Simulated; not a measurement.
# Ga2Ni2, PBE: a self-consistent calculation at fixed positions

Program: an electronic-structure code (development build), plane waves with its own PAW datasets. The cell is a known structure type with other elements put in, at an estimated volume. It was generated, and needn't be a real material.

## Input

Lengths are in Å, energies in eV and positions fractional. Keys for the starting density, mixing and convergence are left out.

```yaml
crystal:
  lattice:
    - [1.631424, 2.825708, 0.0]
    - [-1.631424, 2.825708, 0.0]
    - [0.0, 0.0, 5.300587]
  atoms:
    - { symbol: Ga, position: [0.33333, 0.33334, 0.0] }
    - { symbol: Ga, position: [0.66666, 0.66667, 0.5] }
    - { symbol: Ni, position: [0.33333, 0.33334, 0.385] }
    - { symbol: Ni, position: [0.66666, 0.66667, 0.885] }
kpoints:
  mp_grid: { grid: [6, 6, 4], shift: [0.0, 0.0, 0.5] }
magnetization:
  spin_polarized: false
scf:
  occupations: { method: fermi_dirac }
  lower_state_search: "off"
hamiltonian:
  pseudopotentials: { kind: paw }
  xc: pbe
basis:
  ecutwfc: 420
```

## Result

- Free energy: -19238.4849 eV per cell, -4809.6212 eV per atom (its zero depends on the PAW datasets)
- Energy extrapolated to zero smearing: -19238.4595 eV per cell
- Valence electrons: 62
- k-points at the start of the run: 14
- Spin: not polarised

Electrons near each atom are the smooth valence density's integral over a sphere (radii in Å: Ga 1.40, Ni 1.38). The spheres may overlap, only waves up to 11 Å⁻¹ are summed, and the values aren't ionic charges.

| Atom | Electrons |
|---|---|
| Ga 1 | 13.80 |
| Ga 2 | 13.80 |
| Ni 3 | 18.96 |
| Ni 4 | 18.96 |

Long-wave Fourier components of the smooth valence density, as its integral over the cell times exp(-iG·r), in electrons:

| h k l | d, Å | Re | Im |
|---|---|---|---|
| 0 1 0 | 2.826 | -22.0 | 0.00 |
| 1 1 0 | 2.826 | -22.0 | 0.00 |
| 1 0 0 | 2.826 | -22.0 | 0.00 |
| 0 0 2 | 2.650 | 20.1 | 25.4 |
| 0 1 1 | 2.494 | -14.1 | 1.97 |
| 0 1 -1 | 2.494 | 14.1 | 1.97 |
| 1 0 1 | 2.494 | -14.1 | 1.97 |
| 1 0 -1 | 2.494 | 14.1 | 1.97 |
| 1 1 1 | 2.494 | 14.1 | -1.97 |
| 1 1 -1 | 2.494 | -14.1 | -1.97 |
| 0 1 2 | 1.933 | -8.01 | -10.1 |
| 0 1 -2 | 1.933 | -8.01 | 10.1 |
| 1 1 2 | 1.933 | -8.01 | -10.1 |
| 1 1 -2 | 1.933 | -8.01 | 10.1 |

This state isn't known to be the ground state.
